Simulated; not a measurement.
# Os2P4, LC-ωPBE: a self-consistent calculation at fixed positions

Program: an electronic-structure code (development build), plane waves with its own PAW datasets. The cell matches entry 9009916 of the Crystallography Open Database, at 0.993 times its volume per atom.

## Input

Lengths are in Å, energies in eV and positions fractional. Keys for the starting density, mixing and convergence are left out.

```yaml
crystal:
  lattice:
    - [5.08919981, 0.0, 0.0]
    - [0.0, 5.88831552, 0.0]
    - [0.0, 0.0, 2.91143492]
  atoms:
    - { symbol: Os, position: [0.0, 0.0, 0.0] }
    - { symbol: Os, position: [0.5, 0.5, 0.5] }
    - { symbol: P, position: [0.1634, 0.3723, 0.0] }
    - { symbol: P, position: [0.8366, 0.6277, 0.0] }
    - { symbol: P, position: [0.6634, 0.1277, 0.5] }
    - { symbol: P, position: [0.3366, 0.8723, 0.5] }
kpoints:
  mp_grid: { grid: [2, 2, 4], shift: [0, 0, 0] }
magnetization:
  spin_polarized: false
scf:
  occupations: { method: fermi_dirac, width: 0.015 }
hamiltonian:
  pseudopotentials: { kind: paw }
  xc: lc_wpbe
basis:
  ecutwfc: 420
```

## Result

The hybrid ran on the mesh above. Its free energy and density were then corrected to a 4×3×6 mesh, by adding the change that a PBE run showed between the two meshes.

- Free energy: -25779.6751 eV per cell, -4296.6125 eV per atom (its zero depends on the PAW datasets)
- Valence electrons: 52
- k-points at the start of the run: 12
- Spin: not polarised

Electrons near each atom are the smooth valence density's integral over a sphere (radii in Å: Os 1.40, P 1.39). The spheres may overlap, only waves up to 11 Å⁻¹ are summed, and the values aren't ionic charges.

| Atom | Electrons |
|---|---|
| Os 1 | 15.40 |
| Os 2 | 15.40 |
| P 3 | 5.08 |
| P 4 | 5.08 |
| P 5 | 5.08 |
| P 6 | 5.08 |

Long-wave Fourier components of the smooth valence density, as its integral over the cell times exp(-iG·r), in electrons:

| h k l | d, Å | Re | Im |
|---|---|---|---|
| 1 1 0 | 3.850 | 18.6 | 0.00 |
| 1 -1 0 | 3.850 | 18.6 | 0.00 |
| 0 2 0 | 2.944 | 17.4 | 0.00 |
| 0 1 1 | 2.610 | 12.2 | 0.00 |
| 0 1 -1 | 2.610 | 12.2 | 0.00 |
| 1 2 0 | 2.548 | 3.60 | 0.00 |
| 1 -2 0 | 2.548 | -3.60 | 0.00 |
| 2 0 0 | 2.545 | 12.7 | 0.00 |
| 1 0 1 | 2.527 | 17.3 | 0.00 |
| 1 0 -1 | 2.527 | 17.3 | 0.00 |
| 2 1 0 | 2.336 | -2.08 | 0.00 |
| 2 -1 0 | 2.336 | 2.08 | 0.00 |
| 1 1 1 | 2.322 | -1.92 | 0.00 |
| 1 1 -1 | 2.322 | -1.92 | 0.00 |

This state isn't known to be the ground state.
